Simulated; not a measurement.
# Al8Eu4, r2SCAN: a self-consistent calculation at fixed positions

Program: an electronic-structure code (development build), plane waves with its own PAW datasets. The cell is a slab in vacuum. It was generated, and needn't be a real material.

## Input

Lengths are in Å, energies in eV and positions fractional. Keys for the starting density, mixing and convergence are left out.

```yaml
crystal:
  lattice:
    - [5.645349, 0.0, 0.0]
    - [-0.003183, 5.650829, 0.0]
    - [0.0, 0.0, 24.1787181]
  atoms:
    - { symbol: Al, position: [0.954307, 0.314125, 0.45524726] }
    - { symbol: Al, position: [0.402517, 0.84274, 0.60347898] }
    - { symbol: Al, position: [0.646012, 0.020579, 0.35206795] }
    - { symbol: Al, position: [0.15788, 0.582868, 0.52097491] }
    - { symbol: Al, position: [0.455177, 0.333614, 0.4486335] }
    - { symbol: Al, position: [0.945196, 0.878325, 0.6160013] }
    - { symbol: Al, position: [0.682357, 0.549882, 0.35154883] }
    - { symbol: Al, position: [0.205608, 0.082428, 0.52963954] }
    - { symbol: Eu, position: [0.136151, 0.805327, 0.41140837] }
    - { symbol: Eu, position: [0.669365, 0.281107, 0.57704621] }
    - { symbol: Eu, position: [0.636372, 0.786283, 0.4960422] }
    - { symbol: Eu, position: [0.212841, 0.32548, 0.64845117] }
kpoints:
  mp_grid: { grid: [3, 3, 1], shift: [0.5, 0.0, 0.0] }
magnetization:
  spin_polarized: false
scf:
  occupations: { method: fermi_dirac }
hamiltonian:
  pseudopotentials: { kind: paw }
  xc: r2scan
efield:
  axis: 3
  dipole_correction: true
  amplitude: -0.199
basis:
  ecutwfc: 500
```

## Result

- Free energy: -39412.9099 eV per cell, -3284.4092 eV per atom (its zero depends on the PAW datasets)
- Energy extrapolated to zero smearing: -39412.6147 eV per cell
- Valence electrons: 92
- k-points at the start of the run: 5
- Spin: not polarised

Electrons near each atom are the smooth valence density's integral over a sphere (radii in Å: Al 1.40, Eu 1.40). The spheres may overlap, only waves up to 11 Å⁻¹ are summed, and the values aren't ionic charges.

| Atom | Electrons |
|---|---|
| Al 1 | 2.10 |
| Al 2 | 2.17 |
| Al 3 | 1.74 |
| Al 4 | 2.20 |
| Al 5 | 2.01 |
| Al 6 | 1.99 |
| Al 7 | 1.75 |
| Al 8 | 2.24 |
| Eu 9 | 14.73 |
| Eu 10 | 14.84 |
| Eu 11 | 14.82 |
| Eu 12 | 14.79 |

Long-wave Fourier components of the smooth valence density, as its integral over the cell times exp(-iG·r), in electrons:

| h k l | d, Å | Re | Im |
|---|---|---|---|
| 0 0 1 | 24.179 | -75.4 | 10.3 |
| 0 0 2 | 12.089 | 37.2 | -12.4 |
| 0 0 3 | 8.060 | -1.75 | 5.16 |
| 0 0 4 | 6.045 | -13.9 | 5.02 |
| 0 1 0 | 5.651 | -0.17 | 0.58 |
| 1 0 0 | 5.645 | -3.68 | -1.96 |
| 0 1 1 | 5.503 | 19.4 | -11.0 |
| 0 1 -1 | 5.503 | -22.1 | 2.15 |
| 1 0 1 | 5.497 | 7.97 | -5.52 |
| 1 0 -1 | 5.497 | 1.86 | 0.68 |
| 0 1 2 | 5.119 | -26.0 | 21.4 |
| 0 1 -2 | 5.119 | 34.6 | 3.58 |
| 1 0 2 | 5.115 | -6.19 | 19.4 |
| 1 0 -2 | 5.115 | -9.44 | 4.55 |

This state isn't known to be the ground state.
